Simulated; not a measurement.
# O3CoCa, a composed functional: a self-consistent calculation at fixed positions

Program: an electronic-structure code (development build), plane waves with its own PAW datasets. The cell is a known structure type with other elements put in, at an estimated volume. It was generated, and needn't be a real material.

## Input

Lengths are in Å, energies in eV and positions fractional. Keys for the starting density, mixing and convergence are left out.

```yaml
crystal:
  lattice:
    - [3.860742, 0.0, 0.0]
    - [0.0, 3.860742, 0.0]
    - [0.0, 0.0, 3.860742]
  atoms:
    - { symbol: O, position: [0.5, 0.5, 0.0], spin: 0.0 }
    - { symbol: O, position: [0.0, 0.5, 0.5], spin: 0.0 }
    - { symbol: O, position: [0.5, 0.0, 0.5], spin: 0.0 }
    - { symbol: Co, position: [0.5, 0.5, 0.5], spin: 3.0 }
    - { symbol: Ca, position: [0.0, 0.0, 0.0], spin: 0.0 }
kpoints:
  mp_grid: { grid: [5, 5, 5], shift: [0, 0, 0] }
magnetization:
  spin_polarized: true
scf:
  occupations: { method: fermi_dirac }
hamiltonian:
  pseudopotentials: { kind: paw }
  xc:
    exchange: pbe
    correlation: pbe
    exx: { coeff: 0.411, omega: 0.311 }
basis:
  ecutwfc: 420
```

## Result

- Free energy: -8643.3482 eV per cell, -1728.6696 eV per atom (its zero depends on the PAW datasets)
- Energy extrapolated to zero smearing: -8643.3379 eV per cell
- Valence electrons: 45
- k-points at the start of the run: 10
- Spin: collinear
- Total spin moment of the cell: about 3.0 μB

Electrons near each atom are the smooth valence density's integral over a sphere (radii in Å: O 0.95, Co 1.39, Ca 1.40). The spheres may overlap, only waves up to 11 Å⁻¹ are summed, and the values aren't ionic charges. The spin moments are the program's own, from other spheres that don't overlap.

| Atom | Electrons | Spin moment, μB |
|---|---|---|
| O 1 | 5.70 | -0.12 |
| O 2 | 5.72 | 0.13 |
| O 3 | 5.70 | -0.12 |
| Co 4 | 17.26 | 2.97 |
| Ca 5 | 8.20 | 0.00 |

Long-wave Fourier components of the smooth valence density, as the integral over the cell of the density times exp(-iG·r), in electrons:

| h k l | d, Å | Re | Im |
|---|---|---|---|
| 0 0 1 | 3.861 | -12.0 | 0.00 |
| 0 1 0 | 3.861 | -12.0 | 0.00 |
| 1 0 0 | 3.861 | -12.0 | 0.00 |
| 0 1 1 | 2.730 | 12.4 | 0.00 |
| 0 1 -1 | 2.730 | 12.4 | 0.00 |
| 1 0 1 | 2.730 | 12.4 | 0.00 |
| 1 0 -1 | 2.730 | 12.4 | 0.00 |
| 1 1 0 | 2.730 | 12.4 | 0.00 |
| 1 -1 0 | 2.730 | 12.4 | 0.00 |
| 1 1 1 | 2.229 | 4.34 | 0.00 |
| 1 1 -1 | 2.229 | 4.34 | 0.00 |
| 1 -1 1 | 2.229 | 4.34 | 0.00 |
| 1 -1 -1 | 2.229 | 4.34 | 0.00 |
| 0 0 2 | 1.930 | 21.0 | 0.00 |

This state isn't known to be the ground state. A hybrid can settle in a wrong state on a partly filled d or f shell, so these values are doubtful.
